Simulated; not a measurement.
# IrO6Ba2Sr, PBE: a self-consistent calculation at fixed positions

Program: an electronic-structure code (development build), plane waves with its own PAW datasets. The cell is strained, with displaced atoms. It was generated, and needn't be a real material.

## Input

Lengths are in Å, energies in eV and positions fractional. Keys for the starting density, mixing and convergence are left out.

```yaml
crystal:
  lattice:
    - [6.074031, -0.043309, -0.069681]
    - [2.955152, 5.192493, -0.138372]
    - [2.923162, 1.601462, 4.858673]
  atoms:
    - { symbol: Ir, position: [0.491016, 0.505628, 0.503109] }
    - { symbol: O, position: [0.723862, 0.715271, 0.289462] }
    - { symbol: O, position: [0.29052, 0.715108, 0.720617] }
    - { symbol: O, position: [0.723108, 0.271396, 0.707718] }
    - { symbol: O, position: [0.273114, 0.271525, 0.724328] }
    - { symbol: O, position: [0.276355, 0.724098, 0.267251] }
    - { symbol: O, position: [0.736157, 0.302524, 0.263257] }
    - { symbol: Ba, position: [0.265819, 0.240187, 0.244655] }
    - { symbol: Ba, position: [0.749881, 0.73937, 0.758077] }
    - { symbol: Sr, position: [0.009251, 0.002173, 0.99054] }
kpoints:
  mp_grid: { grid: [4, 4, 4], shift: [0.5, 0.5, 0.5] }
magnetization:
  spin_polarized: false
scf:
  occupations: { method: fermi_dirac }
  lower_state_search: "off"
hamiltonian:
  pseudopotentials: { kind: paw }
  xc: pbe
basis:
  ecutwfc: 420
```

## Result

- Free energy: -30788.2839 eV per cell, -3078.8284 eV per atom (its zero depends on the PAW datasets)
- Energy extrapolated to zero smearing: -30788.1548 eV per cell
- Valence electrons: 83
- k-points at the start of the run: 32
- Spin: not polarised

Electrons near each atom are the smooth valence density's integral over a sphere (radii in Å: Ir 1.40, O 0.95, Ba 1.40, Sr 1.40). The spheres may overlap, only waves up to 11 Å⁻¹ are summed, and the values aren't ionic charges.

| Atom | Electrons |
|---|---|
| Ir 1 | 17.33 |
| O 2 | 5.68 |
| O 3 | 5.79 |
| O 4 | 5.70 |
| O 5 | 5.67 |
| O 6 | 5.68 |
| O 7 | 5.72 |
| Ba 8 | 7.33 |
| Ba 9 | 7.34 |
| Sr 10 | 8.31 |

Long-wave Fourier components of the smooth valence density, as its integral over the cell times exp(-iG·r), in electrons:

| h k l | d, Å | Re | Im |
|---|---|---|---|
| 1 0 0 | 4.995 | -12.2 | -0.97 |
| 0 1 0 | 4.981 | -12.8 | 0.41 |
| 0 0 1 | 4.923 | -11.4 | 0.50 |
| 1 1 1 | 4.827 | -12.2 | -0.15 |
| 1 1 0 | 4.345 | 18.9 | -2.20 |
| 1 0 1 | 4.298 | 19.1 | -0.39 |
| 0 1 1 | 4.172 | 19.3 | 0.02 |
| 0 1 -1 | 3.076 | 13.6 | -1.12 |
| 1 -1 0 | 3.046 | 13.7 | -0.05 |
| 1 0 -1 | 3.035 | 13.3 | -0.08 |
| 2 1 1 | 3.035 | 13.1 | -2.59 |
| 1 2 1 | 2.984 | 13.5 | 1.74 |
| 1 1 2 | 2.944 | 13.1 | -1.40 |
| 1 1 -1 | 2.621 | -2.38 | -0.36 |

This state isn't known to be the ground state.
